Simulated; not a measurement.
# Br4Rb2I2Pd, a composed functional: a self-consistent calculation at fixed positions

Program: an electronic-structure code (development build), plane waves with its own PAW datasets. The cell is strained, with displaced atoms. It was generated, and needn't be a real material.

## Input

Lengths are in Å, energies in eV and positions fractional. Keys for the starting density, mixing and convergence are left out.

```yaml
crystal:
  lattice:
    - [-4.145353, 4.125227, 4.440851]
    - [4.12848, -4.141567, 4.440355]
    - [4.148692, 4.144906, -4.456081]
  atoms:
    - { symbol: Br, position: [0.208349, 0.212189, 0.410849] }
    - { symbol: Br, position: [0.204225, 0.795476, 0.996771] }
    - { symbol: Br, position: [0.786887, 0.792343, 0.584607] }
    - { symbol: Br, position: [0.795712, 0.204152, 0.000845] }
    - { symbol: Rb, position: [0.255234, 0.753774, 0.502517] }
    - { symbol: Rb, position: [0.743479, 0.241471, 0.494606] }
    - { symbol: I, position: [0.349869, 0.345166, 0.993437] }
    - { symbol: I, position: [0.647939, 0.650572, 0.990573] }
    - { symbol: Pd, position: [0.996873, 0.998631, 0.997564] }
kpoints:
  mp_grid: { grid: [3, 3, 3], shift: [0.0, 0.5, 0.0] }
magnetization:
  spin_polarized: false
scf:
  occupations: { method: fermi_dirac }
  lower_state_search: "off"
hamiltonian:
  pseudopotentials: { kind: paw }
  xc:
    exchange: { pbe: { weight: 1.0, kappa: 0.479, mu: 0.2625 } }
    correlation: lda
basis:
  ecutwfc: 420
```

## Result

- Free energy: -40231.6189 eV per cell, -4470.1799 eV per atom (its zero depends on the PAW datasets)
- Energy extrapolated to zero smearing: -40231.6184 eV per cell
- Valence electrons: 98
- k-points at the start of the run: 14
- Spin: not polarised

Electrons near each atom are the smooth valence density's integral over a sphere (radii in Å: Br 1.40, Rb 1.40, I 1.40, Pd 1.40). The spheres may overlap, only waves up to 11 Å⁻¹ are summed, and the values aren't ionic charges.

| Atom | Electrons |
|---|---|
| Br 1 | 6.14 |
| Br 2 | 6.15 |
| Br 3 | 6.14 |
| Br 4 | 6.16 |
| Rb 5 | 7.43 |
| Rb 6 | 7.43 |
| I 7 | 15.09 |
| I 8 | 15.09 |
| Pd 9 | 17.46 |

Long-wave Fourier components of the smooth valence density, as its integral over the cell times exp(-iG·r), in electrons:

| h k l | d, Å | Re | Im |
|---|---|---|---|
| 1 0 -1 | 6.067 | 5.38 | 0.79 |
| 0 1 -1 | 6.064 | 5.78 | 0.39 |
| 0 1 0 | 6.044 | 5.69 | -0.12 |
| 1 0 0 | 6.041 | 4.02 | 0.23 |
| 0 0 1 | 5.853 | 32.5 | 1.52 |
| 1 -1 0 | 5.848 | 32.7 | 0.47 |
| 1 1 -1 | 4.441 | 12.6 | 0.15 |
| 1 -1 -1 | 4.139 | 35.3 | -1.76 |
| 1 -1 1 | 4.135 | 35.4 | 1.06 |
| 1 1 -2 | 3.547 | 16.4 | 0.68 |
| 2 0 -1 | 3.537 | 16.9 | 0.72 |
| 0 2 -1 | 3.536 | 16.0 | 0.14 |
| 1 1 0 | 3.529 | 16.3 | 0.41 |
| 1 0 -2 | 3.423 | -3.59 | 1.11 |

This state isn't known to be the ground state.
